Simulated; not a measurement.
# Rb2Eu2S4, PBE with spin-orbit coupling: a self-consistent calculation at fixed positions

Program: an electronic-structure code (development build), plane waves with its own PAW datasets. The cell is a known structure type with other elements put in, at an estimated volume. It was generated, and needn't be a real material.

## Input

Lengths are in Å, energies in eV and positions fractional. Keys for the starting density, mixing and convergence are left out.

```yaml
crystal:
  lattice:
    - [2.10513351, 1.21540153, 7.57937519]
    - [-2.10513351, 3.64620359, 0.0]
    - [6.31540052, -1.21540153, -7.57937519]
  atoms:
    - { symbol: Rb, position: [0.0, 0.0, 0.0] }
    - { symbol: Rb, position: [0.5, 0.0, 0.5] }
    - { symbol: Eu, position: [0.0, 0.5, 0.5], spin: 7, spin_axis: [0.63534, -0.12227, -0.76249] }
    - { symbol: Eu, position: [0.5, 0.5, 0.0], spin: 7, spin_axis: [0.63534, -0.12227, -0.76249] }
    - { symbol: S, position: [0.46926, 0.76537, 0.76537] }
    - { symbol: S, position: [0.96926, 0.76537, 0.26537] }
    - { symbol: S, position: [0.03074, 0.23463, 0.73463] }
    - { symbol: S, position: [0.53074, 0.23463, 0.23463] }
kpoints:
  mp_grid: { grid: [3, 5, 3], shift: [0.5, 0.0, 0.5] }
magnetization:
  noncollinear: true
  spin_orbit: true
scf:
  occupations: { method: fermi_dirac }
hamiltonian:
  pseudopotentials: { kind: paw_fr }
  xc: pbe
basis:
  ecutwfc: 420
```

## Result

- Free energy: -27708.4943 eV per cell, -3463.5618 eV per atom (its zero depends on the PAW datasets)
- Energy extrapolated to zero smearing: -27708.3549 eV per cell
- Valence electrons: 76
- k-points at the start of the run: 23
- Spin: spinor wavefunctions
- Total spin moment of the cell: about (0.6, 0.0, -11.9) μB

Electrons near each atom are the smooth valence density's integral over a sphere (radii in Å: Rb 1.40, Eu 1.40, S 1.32). The spheres may overlap, only waves up to 11 Å⁻¹ are summed, and the values aren't ionic charges. The spin moments are the program's own, under a smooth weight round each atom that overlaps its neighbours', so an atom can show some of a neighbour's spin and they needn't add up to the total.

| Atom | Electrons | Spin moment (x, y, z), μB |
|---|---|---|
| Rb 1 | 7.48 | 0.00, 0.00, 0.01 |
| Rb 2 | 7.48 | 0.00, 0.00, 0.01 |
| Eu 3 | 14.65 | 0.32, 0.00, -6.00 |
| Eu 4 | 14.65 | 0.32, 0.00, -6.00 |
| S 5 | 5.31 | -0.01, 0.00, 0.14 |
| S 6 | 5.31 | -0.01, 0.00, 0.14 |
| S 7 | 5.31 | -0.01, 0.00, 0.14 |
| S 8 | 5.31 | -0.01, 0.00, 0.14 |

Long-wave Fourier components of the smooth valence density, as its integral over the cell times exp(-iG·r), in electrons:

| h k l | d, Å | Re | Im |
|---|---|---|---|
| 1 0 -1 | 7.579 | -21.0 | 0.00 |
| 2 0 -2 | 3.790 | 21.1 | 0.00 |
| 0 1 0 | 3.600 | -10.5 | 0.00 |
| 0 1 -2 | 3.600 | -10.5 | 0.00 |
| 1 0 1 | 3.600 | -10.5 | 0.00 |
| 1 1 -1 | 3.472 | 18.3 | 0.00 |
| 1 -1 1 | 3.472 | 18.3 | 0.00 |
| 0 0 2 | 3.472 | 18.3 | 0.00 |
| 1 -1 -1 | 3.069 | 38.6 | 0.00 |
| 1 1 -3 | 3.069 | 38.6 | 0.00 |
| 2 0 0 | 3.069 | 38.6 | 0.00 |
| 2 1 -2 | 2.845 | -6.07 | 0.00 |
| 2 -1 0 | 2.845 | -6.07 | 0.00 |
| 1 0 -3 | 2.845 | -6.07 | 0.00 |

This state isn't known to be the ground state.
